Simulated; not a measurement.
# Cu2Te2, LDA +U: a self-consistent calculation at fixed positions

Program: an electronic-structure code (development build), plane waves with its own PAW datasets. The cell is a known structure type with other elements put in, at an estimated volume. It was generated, and needn't be a real material.

## Input

Lengths are in Å, energies in eV and positions fractional. Keys for the starting density, mixing and convergence are left out.

```yaml
crystal:
  lattice:
    - [5.85386184, 2.92693092, 2.92693092]
    - [2.92693092, 5.85386184, 2.92693092]
    - [2.92693092, 2.92693092, 5.85386184]
  atoms:
    - { symbol: Cu, position: [0.0, 0.0, 0.0], spin: 1.0 }
    - { symbol: Cu, position: [0.5, 0.5, 0.5], spin: 1.0 }
    - { symbol: Te, position: [0.25, 0.25, 0.25] }
    - { symbol: Te, position: [0.75, 0.75, 0.75] }
kpoints:
  mp_grid: { grid: [5, 5, 5], shift: [0.5, 0.5, 0.5] }
magnetization:
  spin_polarized: true
scf:
  occupations: { method: fermi_dirac }
hamiltonian:
  pseudopotentials: { kind: paw }
  xc: lda
  hubbard:
    projectors: all-electron-ortho-atomic
    sites: [{ species: Cu, l: d, u_eff: 4.17 }]
basis:
  ecutwfc: 420
```

## Result

- Free energy: -26763.6886 eV per cell, -6690.9222 eV per atom (its zero depends on the PAW datasets)
- Energy extrapolated to zero smearing: -26763.6443 eV per cell
- Valence electrons: 70
- k-points at the start of the run: 19
- Spin: collinear, with every site's spin moment under 0.01 μB

Electrons near each atom are the smooth valence density's integral over a sphere (radii in Å: Cu 1.40, Te 1.40). The spheres may overlap, only waves up to 11 Å⁻¹ are summed, and the values aren't ionic charges.

| Atom | Electrons |
|---|---|
| Cu 1 | 18.22 |
| Cu 2 | 18.22 |
| Te 3 | 13.99 |
| Te 4 | 13.99 |

Long-wave Fourier components of the smooth valence density, as the integral over the cell of the density times exp(-iG·r), in electrons:

| h k l | d, Å | Re | Im |
|---|---|---|---|
| 2 2 2 | 3.380 | 10.0 | 0.00 |
| 0 1 1 | 3.380 | 10.0 | 0.00 |
| 1 0 1 | 3.380 | 10.0 | 0.00 |
| 1 1 0 | 3.380 | 10.0 | 0.00 |
| 1 2 1 | 2.927 | 47.0 | 0.00 |
| 2 1 1 | 2.927 | 47.0 | 0.00 |
| 1 1 2 | 2.927 | 47.0 | 0.00 |
| 1 -1 0 | 2.070 | 36.0 | 0.00 |
| 2 3 3 | 2.070 | 36.0 | 0.00 |
| 3 2 3 | 2.070 | 36.0 | 0.00 |
| 3 3 2 | 2.070 | 36.0 | 0.00 |
| 0 1 -1 | 2.070 | 36.0 | 0.00 |
| 1 0 -1 | 2.070 | 36.0 | 0.00 |
| 3 4 3 | 1.765 | 10.5 | 0.00 |

This state isn't known to be the ground state.
